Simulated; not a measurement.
# Na2N2O6, ωPBEh: a self-consistent calculation at fixed positions

Program: an electronic-structure code (development build), plane waves with its own PAW datasets. The cell matches entry 9007562 of the Crystallography Open Database, at 1.016 times its volume per atom.

## Input

Lengths are in Å, energies in eV and positions fractional. Keys for the starting density, mixing and convergence are left out.

```yaml
crystal:
  lattice:
    - [5.100462, 0.0, 0.0]
    - [-2.550231, 4.417137, 0.0]
    - [-2.550231, 1.472379, 5.686171]
  atoms:
    - { symbol: Na, position: [0.0, 0.0, 0.0] }
    - { symbol: Na, position: [0.5, 0.5, 0.5] }
    - { symbol: "N", position: [0.25, 0.75, 0.75] }
    - { symbol: "N", position: [0.75, 0.25, 0.25] }
    - { symbol: O, position: [0.4975, 0.75, 0.75] }
    - { symbol: O, position: [0.25, 0.9975, 0.75] }
    - { symbol: O, position: [0.0025, 0.5025, 0.75] }
    - { symbol: O, position: [0.5025, 0.25, 0.25] }
    - { symbol: O, position: [0.75, 0.0025, 0.25] }
    - { symbol: O, position: [0.9975, 0.4975, 0.25] }
kpoints:
  mp_grid: { grid: [3, 3, 2], shift: [0, 0, 0] }
magnetization:
  spin_polarized: false
scf:
  occupations: { method: gaussian, width: 0.0763 }
hamiltonian:
  pseudopotentials: { kind: paw }
  xc: wpbeh
basis:
  ecutwfc: 420
```

## Result

The hybrid ran on the mesh above. Its free energy and density were then corrected to a 4×4×3 mesh, by adding the change that a PBE run showed between the two meshes.

- Free energy: -7141.1004 eV per cell, -714.1100 eV per atom (its zero depends on the PAW datasets)
- Valence electrons: 64
- k-points at the start of the run: 8
- Spin: not polarised

Electrons near each atom are the smooth valence density's integral over a sphere (radii in Å: Na 1.40, N 1.02, O 0.95). The spheres may overlap, only waves up to 11 Å⁻¹ are summed, and the values aren't ionic charges.

| Atom | Electrons |
|---|---|
| Na 1 | 8.31 |
| Na 2 | 8.31 |
| N 3 | 6.61 |
| N 4 | 6.61 |
| O 5 | 5.99 |
| O 6 | 5.99 |
| O 7 | 5.99 |
| O 8 | 5.99 |
| O 9 | 5.99 |
| O 10 | 5.99 |

Long-wave Fourier components of the smooth valence density, as its integral over the cell times exp(-iG·r), in electrons:

| h k l | d, Å | Re | Im |
|---|---|---|---|
| 0 1 1 | 3.922 | -2.72 | 0.00 |
| 1 0 -1 | 3.922 | -2.72 | 0.00 |
| 1 -1 0 | 3.922 | -2.72 | 0.00 |
| 0 1 -1 | 3.068 | 28.5 | 0.00 |
| 1 0 1 | 3.068 | 28.5 | 0.00 |
| 1 -1 -2 | 3.068 | 28.5 | 0.00 |
| 0 0 2 | 2.843 | -18.3 | 0.00 |
| 1 1 0 | 2.550 | 9.55 | 0.00 |
| 1 -2 -1 | 2.550 | 9.55 | 0.00 |
| 2 -1 -1 | 2.550 | 9.55 | 0.00 |
| 1 1 1 | 2.327 | 14.1 | 0.00 |
| 1 1 -1 | 2.327 | -14.1 | 0.00 |
| 1 -2 0 | 2.327 | 14.1 | 0.00 |
| 1 -2 -2 | 2.327 | -14.1 | 0.00 |

This state isn't known to be the ground state.
